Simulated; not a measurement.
# Tl2S4In2, r2SCAN: a self-consistent calculation at fixed positions

Program: an electronic-structure code (development build), plane waves with its own PAW datasets. The cell is a known structure type with other elements put in, at an estimated volume, with no exact symmetry. It was generated, and needn't be a real material.

## Input

Lengths are in Å, energies in eV and positions fractional. Keys for the starting density, mixing and convergence are left out.

```yaml
crystal:
  lattice:
    - [3.83784588, -0.00201124, 0.00078701]
    - [-1.92066489, 3.3252295, 0.001734]
    - [0.00308046, 0.00961203, 15.00749488]
  atoms:
    - { symbol: Tl, position: [0.325197, 0.675479, 0.506007] }
    - { symbol: S, position: [0.942412, 0.963404, 0.334162] }
    - { symbol: S, position: [0.96327, 0.96226, 0.668288] }
    - { symbol: S, position: [0.300534, 0.653834, 0.167133] }
    - { symbol: S, position: [0.321188, 0.673369, 0.831563] }
    - { symbol: Tl, position: [0.031145, 0.996284, 0.004132] }
    - { symbol: In, position: [0.70748, 0.352206, 0.255525] }
    - { symbol: In, position: [0.681056, 0.374459, 0.739209] }
kpoints:
  mp_grid: { grid: [5, 5, 2], shift: [0.5, 0.0, 0.5] }
magnetization:
  spin_polarized: false
scf:
  occupations: { method: fermi_dirac }
  lower_state_search: "off"
hamiltonian:
  pseudopotentials: { kind: paw }
  xc: r2scan
basis:
  ecutwfc: 500
```

## Result

- Free energy: -37767.8701 eV per cell, -4720.9838 eV per atom (its zero depends on the PAW datasets)
- Energy extrapolated to zero smearing: -37767.8694 eV per cell
- Valence electrons: 76
- k-points at the start of the run: 25
- Spin: not polarised

Electrons near each atom are the smooth valence density's integral over a sphere (radii in Å: Tl 1.40, S 1.32, In 1.40). The spheres may overlap, only waves up to 11 Å⁻¹ are summed, and the values aren't ionic charges.

| Atom | Electrons |
|---|---|
| Tl 1 | 11.14 |
| S 2 | 5.48 |
| S 3 | 5.56 |
| S 4 | 5.42 |
| S 5 | 5.37 |
| Tl 6 | 11.13 |
| In 7 | 11.62 |
| In 8 | 11.65 |

Long-wave Fourier components of the smooth valence density, as the integral over the cell of the density times exp(-iG·r), in electrons:

| h k l | d, Å | Re | Im |
|---|---|---|---|
| 0 0 1 | 15.008 | -1.31 | 0.19 |
| 0 0 2 | 7.504 | -11.1 | -2.14 |
| 0 0 3 | 5.003 | 3.08 | 0.19 |
| 0 0 4 | 3.752 | 26.8 | -0.96 |
| 1 -1 0 | 3.325 | -2.36 | -4.09 |
| 0 1 0 | 3.324 | -3.51 | 1.59 |
| 1 0 0 | 3.322 | 2.16 | 2.94 |
| 1 -1 -1 | 3.247 | 5.96 | -6.56 |
| 0 1 1 | 3.246 | 5.67 | -4.92 |
| 1 -1 1 | 3.246 | 8.47 | -2.90 |
| 0 1 -1 | 3.245 | 8.07 | -3.19 |
| 1 0 1 | 3.244 | 7.91 | -0.99 |
| 1 0 -1 | 3.243 | 6.17 | 2.51 |
| 0 1 2 | 3.041 | 12.5 | 15.4 |

This state isn't known to be the ground state.
